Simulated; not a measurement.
# Y4P6I2, r2SCAN: a self-consistent calculation at fixed positions

Program: an electronic-structure code (development build), plane waves with its own PAW datasets. The cell is a known structure type with other elements put in, then strained and with its atoms displaced. It was generated, and needn't be a real material.

## Input

Lengths are in Å, energies in eV and positions fractional. Keys for the starting density, mixing and convergence are left out.

```yaml
crystal:
  lattice:
    - [4.155262, 4.890936, 0.112884]
    - [3.922131, -4.685054, 0.04872]
    - [1.108387, -0.01896, -7.54956]
  atoms:
    - { symbol: "Y", position: [0.107288, 0.84004, 0.997355] }
    - { symbol: "Y", position: [0.845076, 0.125929, 0.499532] }
    - { symbol: "Y", position: [0.643063, 0.351004, 0.919715] }
    - { symbol: "Y", position: [0.38098, 0.654392, 0.418661] }
    - { symbol: P, position: [0.212589, 0.106497, 0.664977] }
    - { symbol: P, position: [0.104637, 0.190226, 0.180828] }
    - { symbol: P, position: [0.04978, 0.449283, 0.957734] }
    - { symbol: P, position: [0.447786, 0.026277, 0.477899] }
    - { symbol: P, position: [0.431018, 0.363902, 0.230546] }
    - { symbol: P, position: [0.347104, 0.408369, 0.72705] }
    - { symbol: I, position: [0.600411, 0.861903, 0.940345] }
    - { symbol: I, position: [0.868231, 0.598958, 0.442337] }
kpoints:
  mp_grid: { grid: [3, 3, 3], shift: [0.0, 0.0, 0.5] }
magnetization:
  spin_polarized: false
scf:
  occupations: { method: cold, width: 0.0135 }
  lower_state_search: "off"
hamiltonian:
  pseudopotentials: { kind: paw }
  xc: r2scan
basis:
  ecutwfc: 500
```

## Result

- Free energy: -35055.4650 eV per cell, -2921.2887 eV per atom (its zero depends on the PAW datasets)
- Energy extrapolated to zero smearing: -35055.4648 eV per cell
- Valence electrons: 108
- k-points at the start of the run: 14
- Spin: not polarised

Electrons near each atom are the smooth valence density's integral over a sphere (radii in Å: Y 1.40, P 1.39, I 1.40). The spheres may overlap, only waves up to 11 Å⁻¹ are summed, and the values aren't ionic charges.

| Atom | Electrons |
|---|---|
| Y 1 | 9.01 |
| Y 2 | 8.96 |
| Y 3 | 9.05 |
| Y 4 | 9.24 |
| P 5 | 5.07 |
| P 6 | 4.69 |
| P 7 | 4.76 |
| P 8 | 4.98 |
| P 9 | 4.75 |
| P 10 | 5.00 |
| I 11 | 15.19 |
| I 12 | 15.19 |

Long-wave Fourier components of the smooth valence density, as its integral over the cell times exp(-iG·r), in electrons:

| h k l | d, Å | Re | Im |
|---|---|---|---|
| 0 0 1 | 7.570 | -0.63 | 0.56 |
| 1 0 0 | 6.301 | -4.05 | 8.40 |
| 0 1 0 | 5.992 | -3.08 | 7.86 |
| 1 0 1 | 5.075 | -11.6 | -8.20 |
| 0 1 1 | 4.949 | 13.2 | 8.82 |
| 1 -1 0 | 4.783 | -2.12 | 0.08 |
| 1 0 -1 | 4.639 | -6.80 | 3.92 |
| 0 1 -1 | 4.482 | 6.21 | -3.81 |
| 1 -1 -1 | 4.066 | 2.79 | 2.34 |
| 1 -1 1 | 4.022 | -1.68 | 0.91 |
| 1 1 0 | 4.004 | -3.83 | -3.47 |
| 0 0 2 | 3.785 | 34.7 | 23.9 |
| 1 1 1 | 3.739 | -0.70 | 1.40 |
| 1 0 2 | 3.383 | -9.02 | 7.73 |

This state isn't known to be the ground state.
